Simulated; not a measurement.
# SnTi2, a composed functional: a self-consistent calculation at fixed positions

Program: an electronic-structure code (development build), plane waves with its own PAW datasets. The cell is a known structure type with other elements put in, at an estimated volume. It was generated, and needn't be a real material.

## Input

Lengths are in Å, energies in eV and positions fractional. Keys for the starting density, mixing and convergence are left out.

```yaml
crystal:
  lattice:
    - [0.0, 3.362224, 3.362224]
    - [3.362224, 0.0, 3.362224]
    - [3.362224, 3.362224, 0.0]
  atoms:
    - { symbol: Sn, position: [0.0, 0.0, 0.0] }
    - { symbol: Ti, position: [0.25, 0.25, 0.25], spin: 1.0 }
    - { symbol: Ti, position: [0.75, 0.75, 0.75], spin: 1.0 }
kpoints:
  mp_grid: { grid: [5, 5, 5], shift: [0, 0, 0] }
magnetization:
  spin_polarized: true
scf:
  occupations: { method: fermi_dirac, width: 0.0558 }
hamiltonian:
  pseudopotentials: { kind: paw }
  xc:
    exchange: pbe
    correlation: pbe
    exx: { coeff: 0.255, omega: 0.203 }
basis:
  ecutwfc: 420
```

## Result

- Free energy: -11026.3095 eV per cell, -3675.4365 eV per atom (its zero depends on the PAW datasets)
- Energy extrapolated to zero smearing: -11026.3067 eV per cell
- Valence electrons: 38
- k-points at the start of the run: 10
- Spin: collinear
- Total spin moment of the cell: about 0.0 μB

Electrons near each atom are the smooth valence density's integral over a sphere (radii in Å: Sn 1.40, Ti 1.40). The spheres may overlap, only waves up to 11 Å⁻¹ are summed, and the values aren't ionic charges. The spin moments are the program's own, from other spheres that don't overlap.

| Atom | Electrons | Spin moment, μB |
|---|---|---|
| Sn 1 | 12.53 | 0.00 |
| Ti 2 | 10.58 | 1.40 |
| Ti 3 | 10.58 | -1.40 |

Long-wave Fourier components of the smooth valence density, as its integral over the cell times exp(-iG·r), in electrons:

| h k l | d, Å | Re | Im |
|---|---|---|---|
| 1 1 1 | 3.882 | 9.98 | 0.00 |
| 0 0 1 | 3.882 | 9.98 | 0.00 |
| 0 1 0 | 3.882 | 9.98 | 0.00 |
| 1 0 0 | 3.882 | 9.98 | 0.00 |
| 0 1 1 | 3.362 | -6.75 | 0.00 |
| 1 0 1 | 3.362 | -6.75 | 0.00 |
| 1 1 0 | 3.362 | -6.75 | 0.00 |
| 1 1 2 | 2.377 | 18.2 | 0.00 |
| 1 2 1 | 2.377 | 18.2 | 0.00 |
| 1 -1 0 | 2.377 | 18.2 | 0.00 |
| 2 1 1 | 2.377 | 18.2 | 0.00 |
| 0 1 -1 | 2.377 | 18.2 | 0.00 |
| 1 0 -1 | 2.377 | 18.2 | 0.00 |
| 0 2 1 | 2.027 | 5.15 | 0.00 |

This state isn't known to be the ground state.
